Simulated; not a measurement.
# Y, a composed functional: a self-consistent calculation at fixed positions

Program: an electronic-structure code (development build), plane waves with its own PAW datasets. The system is an isolated atom, molecule or cluster in a periodic box.

## Input

Lengths are in Å, energies in eV and positions fractional. Keys for the starting density, mixing and convergence are left out.

```yaml
crystal:
  lattice:
    - [9.396758, 0.0, 0.0]
    - [0.0, 11.764781, 0.0]
    - [0.0, 0.0, 10.391194]
  atoms:
    - { symbol: "Y", position: [0.263675, 0.169313, 0.027112] }
kpoints:
  mp_grid: { grid: [1, 1, 1], shift: [0.0, 0.0, 0.0] }
magnetization:
  spin_polarized: false
scf:
  occupations: { method: methfessel_paxton, width: 0.0176 }
  lower_state_search: "off"
hamiltonian:
  pseudopotentials: { kind: paw }
  xc: { exchange: r2scan, correlation: pbe }
basis:
  ecutwfc: 500
```

## Result

- Free energy: -3854.0793 eV per cell, -3854.0793 eV per atom (its zero depends on the PAW datasets)
- Energy extrapolated to zero smearing: -3854.0781 eV per cell
- Valence electrons: 11
- k-points at the start of the run: 1
- Spin: not polarised

Electrons near each atom are the smooth valence density's integral over a sphere (radii in Å: Y 1.40). The spheres may overlap, only waves up to 11 Å⁻¹ are summed, and the values aren't ionic charges.

| Atom | Electrons |
|---|---|
| Y 1 | 8.65 |

Long-wave Fourier components of the smooth valence density, as its integral over the cell times exp(-iG·r), in electrons:

| h k l | d, Å | Re | Im |
|---|---|---|---|
| 0 1 0 | 11.765 | 4.98 | -8.96 |
| 0 0 1 | 10.391 | 9.84 | -1.69 |
| 1 0 0 | 9.397 | -0.84 | -9.74 |
| 0 1 1 | 7.788 | 3.10 | -8.85 |
| 0 1 -1 | 7.788 | 5.88 | -7.31 |
| 1 1 0 | 7.342 | -8.39 | -3.76 |
| 1 -1 0 | 7.342 | 7.62 | -5.14 |
| 1 0 1 | 6.970 | -2.27 | -8.67 |
| 1 0 -1 | 6.970 | 0.76 | -8.92 |
| 1 1 1 | 5.996 | -8.21 | -2.10 |
| 1 1 -1 | 5.996 | -7.04 | -4.73 |
| 1 -1 1 | 5.996 | 6.13 | -5.86 |
| 1 -1 -1 | 5.996 | 7.74 | -3.48 |
| 0 2 0 | 5.882 | -4.54 | -7.29 |

This state isn't known to be the ground state.
